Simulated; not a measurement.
# Pt5Sr, PBE: a self-consistent calculation at fixed positions

Program: an electronic-structure code (development build), plane waves with its own PAW datasets. The cell matches entry 1523823 of the Crystallography Open Database, at 1.035 times its volume per atom.

## Input

Lengths are in Å, energies in eV and positions fractional. Keys for the starting density, mixing and convergence are left out.

```yaml
crystal:
  lattice:
    - [5.459972, 0.0, 0.0]
    - [-2.729986, 4.728476, 0.0]
    - [0.0, 0.0, 4.414919]
  atoms:
    - { symbol: Pt, position: [0.5, 0.0, 0.5] }
    - { symbol: Pt, position: [0.5, 0.5, 0.5] }
    - { symbol: Pt, position: [0.0, 0.5, 0.5] }
    - { symbol: Pt, position: [0.3333, 0.6667, 0.0] }
    - { symbol: Pt, position: [0.6666, 0.3333, 0.0] }
    - { symbol: Sr, position: [0.0, 0.0, 0.0] }
kpoints:
  mp_grid: { grid: [4, 4, 4], shift: [0.0, 0.0, 0.5] }
magnetization:
  spin_polarized: false
scf:
  occupations: { method: fermi_dirac, width: 0.118 }
  lower_state_search: "off"
hamiltonian:
  pseudopotentials: { kind: paw }
  xc: pbe
basis:
  ecutwfc: 420
```

## Result

- Free energy: -66162.6406 eV per cell, -11027.1068 eV per atom (its zero depends on the PAW datasets)
- Energy extrapolated to zero smearing: -66162.5562 eV per cell
- Valence electrons: 100
- k-points at the start of the run: 14
- Spin: not polarised

Electrons near each atom are the smooth valence density's integral over a sphere (radii in Å: Pt 1.40, Sr 1.40). The spheres may overlap, only waves up to 11 Å⁻¹ are summed, and the values aren't ionic charges.

| Atom | Electrons |
|---|---|
| Pt 1 | 17.04 |
| Pt 2 | 17.04 |
| Pt 3 | 17.04 |
| Pt 4 | 17.02 |
| Pt 5 | 17.02 |
| Sr 6 | 8.08 |

Long-wave Fourier components of the smooth valence density, as its integral over the cell times exp(-iG·r), in electrons:

| h k l | d, Å | Re | Im |
|---|---|---|---|
| 0 1 0 | 4.729 | -22.0 | 0.00 |
| 1 0 0 | 4.729 | -22.1 | 0.00 |
| 1 -1 0 | 4.729 | -22.1 | 0.00 |
| 0 0 1 | 4.415 | -7.31 | 0.00 |
| 0 1 1 | 3.227 | 4.99 | 0.00 |
| 0 1 -1 | 3.227 | 4.99 | 0.00 |
| 1 0 1 | 3.227 | 4.98 | 0.00 |
| 1 0 -1 | 3.227 | 4.98 | 0.00 |
| 1 -1 1 | 3.227 | 4.98 | 0.00 |
| 1 -1 -1 | 3.227 | 4.98 | 0.00 |
| 1 1 0 | 2.730 | 13.7 | 0.01 |
| 1 -2 0 | 2.730 | 13.7 | 0.01 |
| 2 -1 0 | 2.730 | 13.7 | 0.01 |
| 0 2 0 | 2.364 | 19.7 | 0.00 |

This state isn't known to be the ground state.
